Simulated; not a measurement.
# YKS2, PBE: a self-consistent calculation at fixed positions

Program: an electronic-structure code (development build), plane waves with its own PAW datasets. The cell is strained, with displaced atoms. It was generated, and needn't be a real material.

## Input

Lengths are in Å, energies in eV and positions fractional. Keys for the starting density, mixing and convergence are left out.

```yaml
crystal:
  lattice:
    - [3.887836, 0.019776, 0.04537]
    - [-1.926792, 3.519237, 0.093203]
    - [0.070878, -2.110022, 7.063339]
  atoms:
    - { symbol: "Y", position: [0.433455, 0.974276, 0.480729] }
    - { symbol: K, position: [0.046802, 0.020476, 0.996853] }
    - { symbol: S, position: [0.194873, 0.413484, 0.684729] }
    - { symbol: S, position: [0.781202, 0.517366, 0.302808] }
kpoints:
  mp_grid: { grid: [5, 5, 3], shift: [0.5, 0.5, 0.0] }
magnetization:
  spin_polarized: false
scf:
  occupations: { method: fermi_dirac }
  lower_state_search: "off"
hamiltonian:
  pseudopotentials: { kind: paw }
  xc: pbe
basis:
  ecutwfc: 420
```

## Result

- Free energy: -7197.6940 eV per cell, -1799.4235 eV per atom (its zero depends on the PAW datasets)
- Energy extrapolated to zero smearing: -7197.6940 eV per cell
- Valence electrons: 32
- k-points at the start of the run: 38
- Spin: not polarised

Electrons near each atom are the smooth valence density's integral over a sphere (radii in Å: Y 1.40, K 1.40, S 1.32). The spheres may overlap, only waves up to 11 Å⁻¹ are summed, and the values aren't ionic charges.

| Atom | Electrons |
|---|---|
| Y 1 | 9.01 |
| K 2 | 7.87 |
| S 3 | 5.44 |
| S 4 | 5.52 |

Long-wave Fourier components of the smooth valence density, as the integral over the cell of the density times exp(-iG·r), in electrons:

| h k l | d, Å | Re | Im |
|---|---|---|---|
| 0 0 1 | 7.127 | -5.26 | -1.08 |
| 0 0 2 | 3.564 | 6.70 | 1.32 |
| 0 1 -1 | 3.440 | -0.14 | -1.04 |
| 0 1 0 | 3.414 | 5.35 | -1.13 |
| 1 0 0 | 3.401 | 1.73 | -3.93 |
| 1 -1 0 | 3.355 | 0.17 | -2.50 |
| 1 -1 1 | 3.221 | 4.85 | 1.94 |
| 1 0 -1 | 3.206 | 4.49 | -0.19 |
| 1 0 1 | 2.949 | 13.4 | 1.75 |
| 1 -1 -1 | 2.879 | 14.3 | -1.07 |
| 0 1 -2 | 2.856 | 14.2 | -0.56 |
| 0 1 1 | 2.813 | 3.03 | -1.08 |
| 1 -1 2 | 2.641 | 3.09 | -2.93 |
| 1 0 -2 | 2.604 | 1.62 | -2.25 |

This state isn't known to be the ground state.
